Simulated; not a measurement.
# Pb7Se4C20, r2SCAN: a self-consistent calculation at fixed positions

Program: an electronic-structure code (development build), plane waves with its own PAW datasets. The cell is a crystal's, with a point defect. It was generated, and needn't be a real material.

## Input

Lengths are in Å, energies in eV and positions fractional. Keys for the starting density, mixing and convergence are left out.

```yaml
crystal:
  lattice:
    - [3.660359, 8.334774, 5.409536]
    - [3.590696, -2.726051, 5.373955]
    - [3.692612, 2.771983, -5.25125]
  atoms:
    - { symbol: Pb, position: [0.171251, 0.522172, 0.997869] }
    - { symbol: Pb, position: [0.675172, 0.001001, 0.000165] }
    - { symbol: Pb, position: [0.84251, 0.978011, 0.500418] }
    - { symbol: Pb, position: [0.321206, 0.977889, 0.006755] }
    - { symbol: Pb, position: [0.843097, 0.47599, 0.985061] }
    - { symbol: Pb, position: [0.167013, 0.015811, 0.488788] }
    - { symbol: Pb, position: [0.676323, 0.508087, 0.507433] }
    - { symbol: Se, position: [0.993694, 0.001899, 0.000532] }
    - { symbol: Se, position: [0.509479, 0.502334, 0.012331] }
    - { symbol: Se, position: [0.998651, 0.480359, 0.490881] }
    - { symbol: Se, position: [0.490085, 0.991309, 0.505833] }
    - { symbol: C, position: [0.120726, 0.894321, 0.118456] }
    - { symbol: C, position: [0.628198, 0.392197, 0.13215] }
    - { symbol: C, position: [0.172694, 0.316089, 0.370455] }
    - { symbol: C, position: [0.678952, 0.804569, 0.367707] }
    - { symbol: C, position: [0.388381, 0.614745, 0.877631] }
    - { symbol: C, position: [0.880669, 0.099835, 0.857702] }
    - { symbol: C, position: [0.317522, 0.176358, 0.634532] }
    - { symbol: C, position: [0.813918, 0.70814, 0.652306] }
    - { symbol: C, position: [0.363504, 0.436032, 0.129019] }
    - { symbol: C, position: [0.865284, 0.954183, 0.134283] }
    - { symbol: C, position: [0.030576, 0.659674, 0.355968] }
    - { symbol: C, position: [0.515237, 0.174522, 0.377054] }
    - { symbol: C, position: [0.158095, 0.027383, 0.862814] }
    - { symbol: C, position: [0.629179, 0.575486, 0.89344] }
    - { symbol: C, position: [0.475134, 0.821679, 0.631556] }
    - { symbol: C, position: [0.969093, 0.31864, 0.626676] }
    - { symbol: C, position: [0.069323, 0.685644, 0.749222] }
    - { symbol: C, position: [0.572444, 0.189081, 0.745004] }
    - { symbol: C, position: [0.441437, 0.795824, 0.243099] }
    - { symbol: C, position: [0.947009, 0.310809, 0.24952] }
kpoints:
  mp_grid: { grid: [2, 3, 3], shift: [0.5, 0.5, 0.0] }
magnetization:
  spin_polarized: false
scf:
  occupations: { method: fermi_dirac }
  lower_state_search: "off"
hamiltonian:
  pseudopotentials: { kind: paw }
  xc: r2scan
basis:
  ecutwfc: 500
```

## Result

- Free energy: -110294.9381 eV per cell, -3557.9012 eV per atom (its zero depends on the PAW datasets)
- Energy extrapolated to zero smearing: -110294.6511 eV per cell
- Valence electrons: 242
- k-points at the start of the run: 9
- Spin: not polarised

Electrons near each atom are the smooth valence density's integral over a sphere (radii in Å: Pb 1.40, Se 1.40, C 1.06). The spheres may overlap, only waves up to 11 Å⁻¹ are summed, and the values aren't ionic charges.

| Atom | Electrons |
|---|---|
| Pb 1 | 12.10 |
| Pb 2 | 12.09 |
| Pb 3 | 12.10 |
| Pb 4 | 12.24 |
| Pb 5 | 12.10 |
| Pb 6 | 12.11 |
| Pb 7 | 12.05 |
| Se 8 | 17.03 |
| Se 9 | 17.24 |
| Se 10 | 16.91 |
| Se 11 | 16.83 |
| C 12 | 3.77 |
| C 13 | 3.70 |
| C 14 | 3.62 |
| C 15 | 3.51 |
| C 16 | 3.58 |
| C 17 | 3.75 |
| C 18 | 3.71 |
| C 19 | 3.62 |
| C 20 | 3.39 |
| C 21 | 3.78 |
| C 22 | 3.56 |
| C 23 | 3.34 |
| C 24 | 3.55 |
| C 25 | 3.75 |
| C 26 | 3.65 |
| C 27 | 3.75 |
| C 28 | 3.48 |
| C 29 | 3.49 |
| C 30 | 3.79 |
| C 31 | 3.80 |

Long-wave Fourier components of the smooth valence density, as its integral over the cell times exp(-iG·r), in electrons:

| h k l | d, Å | Re | Im |
|---|---|---|---|
| 1 0 0 | 9.839 | 9.24 | 10.8 |
| 1 1 0 | 6.040 | -2.06 | -16.2 |
| 0 0 1 | 5.981 | 12.3 | -0.80 |
| 0 1 -1 | 5.955 | -10.5 | 1.65 |
| 1 0 1 | 5.861 | -8.01 | -8.67 |
| 0 1 0 | 5.826 | 11.9 | 2.54 |
| 1 1 -1 | 5.321 | 44.5 | 13.1 |
| 2 0 0 | 4.919 | 25.7 | -6.55 |
| 1 -1 1 | 4.895 | 23.4 | 7.02 |
| 2 1 0 | 4.662 | -6.70 | 10.4 |
| 1 0 -1 | 4.590 | -2.98 | -6.95 |
| 2 0 1 | 4.431 | -12.8 | 2.70 |
| 1 -1 0 | 4.378 | -0.49 | -5.74 |
| 2 1 -1 | 3.981 | 2.82 | -9.85 |

This state isn't known to be the ground state.
